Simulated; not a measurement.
# Cu2MoO3, a composed functional: a self-consistent calculation at fixed positions

Program: an electronic-structure code (development build), plane waves with its own PAW datasets. The cell is a known structure type with other elements put in, at an estimated volume. It was generated, and needn't be a real material.

## Input

Lengths are in Å, energies in eV and positions fractional. Keys for the starting density, mixing and convergence are left out.

```yaml
crystal:
  lattice:
    - [2.652364, 4.594028, 0.0]
    - [-2.652364, 4.594028, 0.0]
    - [0.0, 0.0, 3.567058]
  atoms:
    - { symbol: Cu, position: [0.3333, 0.3334, 0.5], spin: 1.0 }
    - { symbol: Cu, position: [0.6666, 0.6667, 0.5], spin: 1.0 }
    - { symbol: Mo, position: [0.0, 0.0, 0.0], spin: 2.0 }
    - { symbol: O, position: [0.5, 0.5, 0.0], spin: 0.0 }
    - { symbol: O, position: [0.5, 0.0, 0.0], spin: 0.0 }
    - { symbol: O, position: [0.0, 0.5, 0.0], spin: 0.0 }
kpoints:
  mp_grid: { grid: [4, 4, 5], shift: [0, 0, 0] }
magnetization:
  spin_polarized: true
scf:
  occupations: { method: cold, width: 0.0492 }
hamiltonian:
  pseudopotentials: { kind: paw }
  xc:
    exchange: hjs_pbesol
    correlation: pbesol
    exx: { coeff: 0.349, omega: 0.205 }
basis:
  ecutwfc: 420
```

## Result

- Free energy: -19805.0919 eV per cell, -3300.8487 eV per atom (its zero depends on the PAW datasets)
- Energy extrapolated to zero smearing: -19805.0919 eV per cell
- Valence electrons: 70
- k-points at the start of the run: 21
- Spin: collinear
- Total spin moment of the cell: about 2.0 μB

Electrons near each atom are the smooth valence density's integral over a sphere (radii in Å: Cu 1.40, Mo 1.40, O 0.95). The spheres may overlap, only waves up to 11 Å⁻¹ are summed, and the values aren't ionic charges. The spin moments are the program's own, from other spheres that don't overlap.

| Atom | Electrons | Spin moment, μB |
|---|---|---|
| Cu 1 | 18.20 | -0.10 |
| Cu 2 | 18.20 | -0.10 |
| Mo 3 | 11.83 | 3.02 |
| O 4 | 5.38 | -0.68 |
| O 5 | 5.38 | -0.69 |
| O 6 | 5.38 | -0.69 |

Long-wave Fourier components of the smooth valence density, as its integral over the cell times exp(-iG·r), in electrons:

| h k l | d, Å | Re | Im |
|---|---|---|---|
| 0 1 0 | 4.594 | -11.8 | 0.01 |
| 1 0 0 | 4.594 | -11.8 | -0.01 |
| 1 1 0 | 4.594 | -11.8 | 0.00 |
| 0 0 1 | 3.567 | -7.80 | 0.00 |
| 0 1 1 | 2.817 | 17.2 | 0.00 |
| 0 1 -1 | 2.817 | 17.2 | 0.00 |
| 1 0 1 | 2.817 | 17.2 | 0.00 |
| 1 0 -1 | 2.817 | 17.2 | 0.00 |
| 1 1 1 | 2.817 | 17.2 | 0.00 |
| 1 1 -1 | 2.817 | 17.2 | 0.00 |
| 1 -1 0 | 2.652 | 30.2 | 0.02 |
| 1 2 0 | 2.652 | 30.2 | -0.01 |
| 2 1 0 | 2.652 | 30.2 | 0.01 |
| 0 2 0 | 2.297 | 3.45 | 0.01 |

This state isn't known to be the ground state.
